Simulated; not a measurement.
# H4Tm2, PBE: a self-consistent calculation at fixed positions

Program: an electronic-structure code (development build), plane waves with its own PAW datasets. The cell is a known structure type with other elements put in, at an estimated volume. It was generated, and needn't be a real material.

## Input

Lengths are in Å, energies in eV and positions fractional. Keys for the starting density, mixing and convergence are left out.

```yaml
crystal:
  lattice:
    - [0.0, 3.290519, 3.290519]
    - [3.290519, 0.0, 3.290519]
    - [3.290519, 3.290519, 0.0]
  atoms:
    - { symbol: H, position: [0.625, 0.625, 0.625] }
    - { symbol: H, position: [0.125, 0.625, 0.625] }
    - { symbol: H, position: [0.625, 0.625, 0.125] }
    - { symbol: H, position: [0.625, 0.125, 0.625] }
    - { symbol: Tm, position: [0.0, 0.0, 0.0] }
    - { symbol: Tm, position: [0.25, 0.25, 0.25] }
kpoints:
  mp_grid: { grid: [5, 5, 5], shift: [0.0, 0.0, 0.0] }
magnetization:
  spin_polarized: false
scf:
  occupations: { method: gaussian, width: 0.013 }
  lower_state_search: "off"
hamiltonian:
  pseudopotentials: { kind: paw }
  xc: pbe
basis:
  ecutwfc: 420
```

## Result

- Free energy: -25883.8598 eV per cell, -4313.9766 eV per atom (its zero depends on the PAW datasets)
- Energy extrapolated to zero smearing: -25883.8591 eV per cell
- Valence electrons: 50
- k-points at the start of the run: 10
- Spin: not polarised

Electrons near each atom are the smooth valence density's integral over a sphere (radii in Å: H 0.66, Tm 1.40). The spheres may overlap, only waves up to 11 Å⁻¹ are summed, and the values aren't ionic charges.

| Atom | Electrons |
|---|---|
| H 1 | 0.56 |
| H 2 | 0.56 |
| H 3 | 0.56 |
| H 4 | 0.56 |
| Tm 5 | 21.01 |
| Tm 6 | 21.01 |

Long-wave Fourier components of the smooth valence density, as its integral over the cell times exp(-iG·r), in electrons:

| h k l | d, Å | Re | Im |
|---|---|---|---|
| 0 1 0 | 3.800 | 16.5 | -16.5 |
| 1 0 0 | 3.800 | 16.5 | -16.5 |
| 0 0 1 | 3.800 | 16.5 | -16.5 |
| 1 1 1 | 3.800 | 16.5 | 16.5 |
| 1 -1 0 | 2.327 | 26.7 | 0.00 |
| 1 2 1 | 2.327 | 26.7 | 0.00 |
| 2 1 1 | 2.327 | 26.7 | 0.00 |
| 0 1 -1 | 2.327 | 26.7 | 0.00 |
| 1 0 -1 | 2.327 | 26.7 | 0.00 |
| 1 1 2 | 2.327 | 26.7 | 0.00 |
| 0 2 1 | 1.984 | 12.2 | 12.2 |
| 1 1 -1 | 1.984 | 12.2 | -12.2 |
| 1 2 0 | 1.984 | 12.2 | 12.2 |
| 1 -1 1 | 1.984 | 12.2 | -12.2 |

This state isn't known to be the ground state.
